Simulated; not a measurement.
# F6CdSi, r2SCAN: a self-consistent calculation at fixed positions

Program: an electronic-structure code (development build), plane waves with its own PAW datasets. The cell is a known structure type with other elements put in, at an estimated volume. It was generated, and needn't be a real material.

## Input

Lengths are in Å, energies in eV and positions fractional. Keys for the starting density, mixing and convergence are left out.

```yaml
crystal:
  lattice:
    - [5.236635, 0.0, 0.0]
    - [-2.618317, 4.535062, 0.0]
    - [0.0, -3.023371, 4.703541]
  atoms:
    - { symbol: F, position: [0.421, 0.23, 0.249] }
    - { symbol: F, position: [0.019, 0.44, 0.249] }
    - { symbol: F, position: [0.809, 0.828, 0.249] }
    - { symbol: F, position: [0.579, 0.77, 0.751] }
    - { symbol: F, position: [0.981, 0.56, 0.751] }
    - { symbol: F, position: [0.191, 0.172, 0.751] }
    - { symbol: Cd, position: [0.5, 0.0, 0.5] }
    - { symbol: Si, position: [0.0, 0.0, 0.0] }
kpoints:
  mp_grid: { grid: [4, 5, 4], shift: [0.5, 0.0, 0.0] }
magnetization:
  spin_polarized: false
scf:
  occupations: { method: fermi_dirac }
  lower_state_search: "off"
hamiltonian:
  pseudopotentials: { kind: paw }
  xc: r2scan
basis:
  ecutwfc: 500
```

## Result

- Free energy: -13767.6767 eV per cell, -1720.9596 eV per atom (its zero depends on the PAW datasets)
- Energy extrapolated to zero smearing: -13767.6767 eV per cell
- Valence electrons: 66
- k-points at the start of the run: 40
- Spin: not polarised

Electrons near each atom are the smooth valence density's integral over a sphere (radii in Å: F 0.96, Cd 1.40, Si 1.40). The spheres may overlap, only waves up to 11 Å⁻¹ are summed, and the values aren't ionic charges.

| Atom | Electrons |
|---|---|
| F 1 | 6.65 |
| F 2 | 6.65 |
| F 3 | 6.65 |
| F 4 | 6.65 |
| F 5 | 6.65 |
| F 6 | 6.65 |
| Cd 7 | 18.29 |
| Si 8 | 3.28 |

Long-wave Fourier components of the smooth valence density, as its integral over the cell times exp(-iG·r), in electrons:

| h k l | d, Å | Re | Im |
|---|---|---|---|
| 0 0 1 | 4.704 | -14.3 | 0.00 |
| 1 0 0 | 4.318 | -8.33 | 0.00 |
| 1 -1 0 | 4.318 | -8.33 | 0.00 |
| 0 1 -1 | 4.318 | -8.33 | 0.00 |
| 1 0 -1 | 3.815 | 12.4 | 0.00 |
| 1 -1 1 | 3.815 | 12.4 | 0.00 |
| 0 1 0 | 3.815 | 12.4 | 0.00 |
| 0 1 -2 | 2.784 | 16.8 | 0.00 |
| 1 0 1 | 2.784 | 16.8 | 0.00 |
| 1 -1 -1 | 2.784 | 16.8 | 0.00 |
| 1 1 -1 | 2.618 | -0.77 | 0.00 |
| 1 -2 1 | 2.618 | -0.76 | 0.00 |
| 2 -1 0 | 2.618 | -0.76 | 0.00 |
| 0 1 1 | 2.396 | -15.7 | 0.00 |

This state isn't known to be the ground state.
